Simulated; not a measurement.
# Sb6PdHg, a composed functional: a self-consistent calculation at fixed positions

Program: an electronic-structure code (development build), plane waves with its own PAW datasets. The cell is a known structure type with other elements put in, at an estimated volume. It was generated, and needn't be a real material.

## Input

Lengths are in Å, energies in eV and positions fractional. Keys for the starting density, mixing and convergence are left out.

```yaml
crystal:
  lattice:
    - [3.214044, 5.56688, 0.0]
    - [-3.214044, 5.56688, 0.0]
    - [0.0, -3.711253, 5.925957]
  atoms:
    - { symbol: Sb, position: [0.244, 0.624, 0.775] }
    - { symbol: Sb, position: [0.907, 0.244, 0.775] }
    - { symbol: Sb, position: [0.624, 0.907, 0.775] }
    - { symbol: Sb, position: [0.756, 0.376, 0.225] }
    - { symbol: Sb, position: [0.093, 0.756, 0.225] }
    - { symbol: Sb, position: [0.376, 0.093, 0.225] }
    - { symbol: Pd, position: [0.0, 0.0, 0.0] }
    - { symbol: Hg, position: [0.5, 0.5, 0.5] }
kpoints:
  mp_grid: { grid: [4, 4, 3], shift: [0.0, 0.0, 0.5] }
magnetization:
  spin_polarized: false
scf:
  occupations: { method: fermi_dirac, width: 0.0672 }
  lower_state_search: "off"
hamiltonian:
  pseudopotentials: { kind: paw }
  xc: { exchange: { rpbe: 0.56, pbe: 0.44 }, correlation: lyp }
basis:
  ecutwfc: 420
```

## Result

- Free energy: -59685.9286 eV per cell, -7460.7411 eV per atom (its zero depends on the PAW datasets)
- Energy extrapolated to zero smearing: -59685.8874 eV per cell
- Valence electrons: 128
- k-points at the start of the run: 26
- Spin: not polarised

Electrons near each atom are the smooth valence density's integral over a sphere (radii in Å: Sb 1.40, Pd 1.40, Hg 1.40). The spheres may overlap, only waves up to 11 Å⁻¹ are summed, and the values aren't ionic charges.

| Atom | Electrons |
|---|---|
| Sb 1 | 13.19 |
| Sb 2 | 13.19 |
| Sb 3 | 13.19 |
| Sb 4 | 13.19 |
| Sb 5 | 13.19 |
| Sb 6 | 13.19 |
| Pd 7 | 18.37 |
| Hg 8 | 19.01 |

Long-wave Fourier components of the smooth valence density, as its integral over the cell times exp(-iG·r), in electrons:

| h k l | d, Å | Re | Im |
|---|---|---|---|
| 0 0 1 | 5.926 | 10.4 | 0.00 |
| 0 1 0 | 5.312 | 2.48 | 0.00 |
| 1 0 0 | 5.312 | 2.49 | 0.00 |
| 1 1 -1 | 5.312 | 2.49 | 0.00 |
| 0 1 -1 | 4.718 | 37.5 | 0.00 |
| 1 0 -1 | 4.718 | 37.5 | 0.00 |
| 1 1 0 | 4.718 | 37.5 | 0.00 |
| 0 1 1 | 3.473 | 22.4 | 0.00 |
| 1 1 -2 | 3.473 | 22.4 | 0.00 |
| 1 0 1 | 3.473 | 22.4 | 0.00 |
| 1 -1 0 | 3.214 | -1.70 | 0.00 |
| 1 2 -1 | 3.214 | -1.72 | 0.00 |
| 2 1 -1 | 3.214 | -1.71 | 0.00 |
| 0 1 -2 | 2.997 | -2.10 | 0.00 |

This state isn't known to be the ground state.
